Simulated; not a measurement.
# Ba2Te8Al4, PBE: a self-consistent calculation at fixed positions

Program: an electronic-structure code (development build), plane waves with its own PAW datasets. The cell is a slab in vacuum. It was generated, and needn't be a real material.

## Input

Lengths are in Å, energies in eV and positions fractional. Keys for the starting density, mixing and convergence are left out.

```yaml
crystal:
  lattice:
    - [8.531773, 0.0, 0.0]
    - [-0.05805, -6.412608, 0.0]
    - [0.0, 0.0, 16.263459]
  atoms:
    - { symbol: Ba, position: [0.264779, 0.013134, 0.131058] }
    - { symbol: Ba, position: [0.731004, 0.01346, 0.404567] }
    - { symbol: Te, position: [0.92026, 0.732502, 0.043638] }
    - { symbol: Te, position: [0.431525, 0.696061, 0.484742] }
    - { symbol: Te, position: [0.585229, 0.70393, 0.225152] }
    - { symbol: Te, position: [0.092409, 0.741385, 0.292058] }
    - { symbol: Te, position: [0.909959, 0.248093, 0.229979] }
    - { symbol: Te, position: [0.431869, 0.226963, 0.305659] }
    - { symbol: Te, position: [0.568289, 0.244923, 0.041452] }
    - { symbol: Te, position: [0.109794, 0.2003, 0.490563] }
    - { symbol: Al, position: [0.773329, 0.004073, 0.128357] }
    - { symbol: Al, position: [0.243065, 0.007044, 0.375659] }
    - { symbol: Al, position: [0.757197, 0.482504, 0.130309] }
    - { symbol: Al, position: [0.273897, 0.451435, 0.400867] }
kpoints:
  mp_grid: { grid: [2, 3, 1], shift: [0.5, 0.0, 0.0] }
magnetization:
  spin_polarized: false
scf:
  occupations: { method: fermi_dirac }
  lower_state_search: "off"
hamiltonian:
  pseudopotentials: { kind: paw }
  xc: pbe
basis:
  ecutwfc: 420
```

## Result

- Free energy: -69898.3632 eV per cell, -4992.7402 eV per atom (its zero depends on the PAW datasets)
- Energy extrapolated to zero smearing: -69898.3631 eV per cell
- Valence electrons: 160
- k-points at the start of the run: 3
- Spin: not polarised

Electrons near each atom are the smooth valence density's integral over a sphere (radii in Å: Ba 1.40, Te 1.40, Al 1.40). The spheres may overlap, only waves up to 11 Å⁻¹ are summed, and the values aren't ionic charges.

| Atom | Electrons |
|---|---|
| Ba 1 | 7.33 |
| Ba 2 | 7.31 |
| Te 3 | 14.23 |
| Te 4 | 14.19 |
| Te 5 | 14.17 |
| Te 6 | 14.18 |
| Te 7 | 14.24 |
| Te 8 | 14.35 |
| Te 9 | 14.19 |
| Te 10 | 14.22 |
| Al 11 | 2.04 |
| Al 12 | 2.28 |
| Al 13 | 2.21 |
| Al 14 | 2.19 |

Long-wave Fourier components of the smooth valence density, as its integral over the cell times exp(-iG·r), in electrons:

| h k l | d, Å | Re | Im |
|---|---|---|---|
| 0 0 1 | 16.264 | -7.88 | -91.6 |
| 1 0 0 | 8.531 | -5.55 | -1.15 |
| 0 0 2 | 8.132 | 4.80 | -2.36 |
| 1 0 1 | 7.555 | 6.26 | 31.4 |
| 1 0 -1 | 7.555 | 0.16 | 26.7 |
| 0 1 0 | 6.413 | 10.8 | -2.55 |
| 0 1 1 | 5.966 | -3.34 | -4.75 |
| 0 1 -1 | 5.966 | -1.87 | 8.35 |
| 1 0 2 | 5.886 | 10.5 | -7.67 |
| 1 0 -2 | 5.886 | -16.6 | -1.07 |
| 0 0 3 | 5.421 | -2.01 | -0.78 |
| 1 -1 0 | 5.149 | 7.09 | -7.17 |
| 1 1 0 | 5.104 | 4.09 | -0.12 |
| 0 1 2 | 5.035 | 4.65 | 0.50 |

This state isn't known to be the ground state.
